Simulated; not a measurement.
# Tl4Zr2S6, PBE: a self-consistent calculation at fixed positions

Program: an electronic-structure code (development build), plane waves with its own PAW datasets. The cell is a slab in vacuum. It was generated, and needn't be a real material.

## Input

Lengths are in Å, energies in eV and positions fractional. Keys for the starting density, mixing and convergence are left out.

```yaml
crystal:
  lattice:
    - [3.681751, 0.0, 0.0]
    - [-0.016179, 10.347015, 0.0]
    - [0.0, 0.0, 16.365089]
  atoms:
    - { symbol: Tl, position: [0.233403, 0.622887, 0.269814] }
    - { symbol: Tl, position: [0.745179, 0.307337, 0.210736] }
    - { symbol: Tl, position: [0.26084, 0.990935, 0.120898] }
    - { symbol: Tl, position: [0.742722, 0.939803, 0.363065] }
    - { symbol: Zr, position: [0.239576, 0.26497, 0.442642] }
    - { symbol: Zr, position: [0.748275, 0.658838, 0.046914] }
    - { symbol: S, position: [0.260954, 0.14605, 0.308379] }
    - { symbol: S, position: [0.766746, 0.779247, 0.179738] }
    - { symbol: S, position: [0.243452, 0.71631, 0.464591] }
    - { symbol: S, position: [0.727732, 0.208075, 0.02198] }
    - { symbol: S, position: [0.249837, 0.506039, 0.092489] }
    - { symbol: S, position: [0.744922, 0.42447, 0.393118] }
kpoints:
  mp_grid: { grid: [5, 2, 1], shift: [0.0, 0.5, 0.0] }
magnetization:
  spin_polarized: false
scf:
  occupations: { method: fermi_dirac }
  lower_state_search: "off"
hamiltonian:
  pseudopotentials: { kind: paw }
  xc: pbe
basis:
  ecutwfc: 420
```

## Result

- Free energy: -59556.3632 eV per cell, -4963.0303 eV per atom (its zero depends on the PAW datasets)
- Energy extrapolated to zero smearing: -59556.1343 eV per cell
- Valence electrons: 112
- k-points at the start of the run: 5
- Spin: not polarised

Electrons near each atom are the smooth valence density's integral over a sphere (radii in Å: Tl 1.40, Zr 1.40, S 1.32). The spheres may overlap, only waves up to 11 Å⁻¹ are summed, and the values aren't ionic charges.

| Atom | Electrons |
|---|---|
| Tl 1 | 11.18 |
| Tl 2 | 11.16 |
| Tl 3 | 11.15 |
| Tl 4 | 11.16 |
| Zr 5 | 9.87 |
| Zr 6 | 9.93 |
| S 7 | 5.27 |
| S 8 | 5.29 |
| S 9 | 4.87 |
| S 10 | 4.89 |
| S 11 | 5.26 |
| S 12 | 5.20 |

Long-wave Fourier components of the smooth valence density, as the integral over the cell of the density times exp(-iG·r), in electrons:

| h k l | d, Å | Re | Im |
|---|---|---|---|
| 0 0 1 | 16.365 | 3.48 | -70.3 |
| 0 1 0 | 10.347 | -2.51 | -0.66 |
| 0 1 1 | 8.746 | -2.15 | 7.74 |
| 0 1 -1 | 8.746 | -1.96 | 7.38 |
| 0 0 2 | 8.182 | -0.02 | -1.05 |
| 0 1 2 | 6.418 | 6.14 | 1.99 |
| 0 1 -2 | 6.418 | -7.43 | -2.51 |
| 0 0 3 | 5.455 | 1.87 | -22.2 |
| 0 2 0 | 5.173 | -8.85 | -5.44 |
| 0 2 1 | 4.933 | 5.11 | -10.2 |
| 0 2 -1 | 4.933 | 6.25 | -12.5 |
| 0 1 3 | 4.825 | 1.72 | -3.45 |
| 0 1 -3 | 4.825 | 0.44 | 11.7 |
| 0 2 2 | 4.373 | -9.64 | -5.61 |

This state isn't known to be the ground state.
